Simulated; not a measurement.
# RbLuO2, HSE06: a self-consistent calculation at fixed positions

Program: an electronic-structure code (development build), plane waves with its own PAW datasets. The cell is strained, with displaced atoms. It was generated, and needn't be a real material.

## Input

Lengths are in Å, energies in eV and positions fractional. Keys for the starting density, mixing and convergence are left out.

```yaml
crystal:
  lattice:
    - [3.449921, -0.024604, -0.028077]
    - [-1.746268, 3.012466, -0.018192]
    - [-0.038508, -2.069979, 6.546881]
  atoms:
    - { symbol: Rb, position: [0.029119, 0.027931, 0.982128] }
    - { symbol: Lu, position: [0.476571, 0.015514, 0.500366] }
    - { symbol: O, position: [0.252835, 0.520363, 0.659248] }
    - { symbol: O, position: [0.789684, 0.568018, 0.305656] }
kpoints:
  mp_grid: { grid: [4, 4, 2], shift: [0, 0, 0] }
magnetization:
  spin_polarized: false
scf:
  occupations: { method: fermi_dirac }
hamiltonian:
  pseudopotentials: { kind: paw }
  xc: hse06
basis:
  ecutwfc: 420
```

## Result

The hybrid ran on the mesh above. Its free energy and density were then corrected to a 6×6×3 mesh, by adding the change that a PBE run showed between the two meshes.

- Free energy: -19142.0738 eV per cell, -4785.5185 eV per atom (its zero depends on the PAW datasets)
- Valence electrons: 46
- k-points at the start of the run: 20
- Spin: not polarised

Electrons near each atom are the smooth valence density's integral over a sphere (radii in Å: Rb 1.40, Lu 1.40, O 0.95). The spheres may overlap, only waves up to 11 Å⁻¹ are summed, and the values aren't ionic charges.

| Atom | Electrons |
|---|---|
| Rb 1 | 7.53 |
| Lu 2 | 23.02 |
| O 3 | 5.75 |
| O 4 | 5.67 |

Long-wave Fourier components of the smooth valence density, as its integral over the cell times exp(-iG·r), in electrons:

| h k l | d, Å | Re | Im |
|---|---|---|---|
| 0 0 1 | 6.524 | -20.4 | 0.24 |
| 0 0 2 | 3.262 | 16.7 | -0.35 |
| 1 -1 0 | 2.976 | -12.2 | -4.12 |
| 0 1 -1 | 2.974 | -10.4 | -0.60 |
| 1 0 0 | 2.927 | -11.7 | -3.37 |
| 1 -1 1 | 2.873 | 12.3 | 2.39 |
| 1 0 -1 | 2.863 | 12.1 | 3.39 |
| 0 1 0 | 2.850 | 12.0 | 0.12 |
| 0 1 -2 | 2.582 | 23.9 | -5.62 |
| 1 -1 -1 | 2.567 | 25.7 | 3.67 |
| 1 0 1 | 2.512 | 25.2 | 1.82 |
| 1 0 -2 | 2.396 | -6.92 | -5.29 |
| 1 -1 2 | 2.382 | -6.11 | -0.82 |
| 0 1 1 | 2.356 | -7.60 | 0.58 |

This state isn't known to be the ground state.
